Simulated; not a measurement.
# Ta4Se2, PBEsol: a self-consistent calculation at fixed positions

Program: an electronic-structure code (development build), plane waves with its own PAW datasets. The cell is strained, with displaced atoms. It was generated, and needn't be a real material.

## Input

Lengths are in Å, energies in eV and positions fractional. Keys for the starting density, mixing and convergence are left out.

```yaml
crystal:
  lattice:
    - [3.3465, -0.119829, 0.025131]
    - [-0.119829, 3.219405, -0.000839]
    - [0.073212, -0.002443, 9.915668]
  atoms:
    - { symbol: Ta, position: [0.278579, 0.185227, 0.744818] }
    - { symbol: Ta, position: [0.709963, 0.764838, 0.252368] }
    - { symbol: Se, position: [0.325624, 0.309716, 0.386704] }
    - { symbol: Se, position: [0.778523, 0.750022, 0.639851] }
    - { symbol: Ta, position: [0.242401, 0.285951, 0.086443] }
    - { symbol: Ta, position: [0.698094, 0.767627, 0.925048] }
kpoints:
  mp_grid: { grid: [5, 6, 2], shift: [0.0, 0.0, 0.5] }
magnetization:
  spin_polarized: false
scf:
  occupations: { method: fermi_dirac }
  lower_state_search: "off"
hamiltonian:
  pseudopotentials: { kind: paw }
  xc: pbesol
basis:
  ecutwfc: 420
```

## Result

- Free energy: -50075.4990 eV per cell, -8345.9165 eV per atom (its zero depends on the PAW datasets)
- Energy extrapolated to zero smearing: -50075.4374 eV per cell
- Valence electrons: 84
- k-points at the start of the run: 30
- Spin: not polarised

Electrons near each atom are the smooth valence density's integral over a sphere (radii in Å: Ta 1.40, Se 1.40). The spheres may overlap, only waves up to 11 Å⁻¹ are summed, and the values aren't ionic charges.

| Atom | Electrons |
|---|---|
| Ta 1 | 11.59 |
| Ta 2 | 11.54 |
| Se 3 | 15.36 |
| Se 4 | 15.52 |
| Ta 5 | 11.48 |
| Ta 6 | 11.44 |

Long-wave Fourier components of the smooth valence density, as its integral over the cell times exp(-iG·r), in electrons:

| h k l | d, Å | Re | Im |
|---|---|---|---|
| 0 0 1 | 9.915 | -0.72 | 1.01 |
| 0 0 2 | 4.957 | -9.78 | -1.02 |
| 1 0 0 | 3.340 | -8.53 | 0.58 |
| 0 0 3 | 3.305 | 17.8 | -4.25 |
| 0 1 0 | 3.213 | -1.45 | 1.47 |
| 1 0 1 | 3.179 | -7.03 | 4.82 |
| 1 0 -1 | 3.151 | 8.87 | -3.71 |
| 0 1 1 | 3.057 | -6.34 | 7.08 |
| 0 1 -1 | 3.056 | 11.0 | -4.73 |
| 1 0 2 | 2.789 | 9.41 | -10.9 |
| 1 0 -2 | 2.751 | -8.21 | 5.66 |
| 0 1 2 | 2.697 | 5.69 | -5.10 |
| 0 1 -2 | 2.696 | -12.9 | -0.83 |
| 0 0 4 | 2.479 | -12.4 | 7.22 |

This state isn't known to be the ground state.
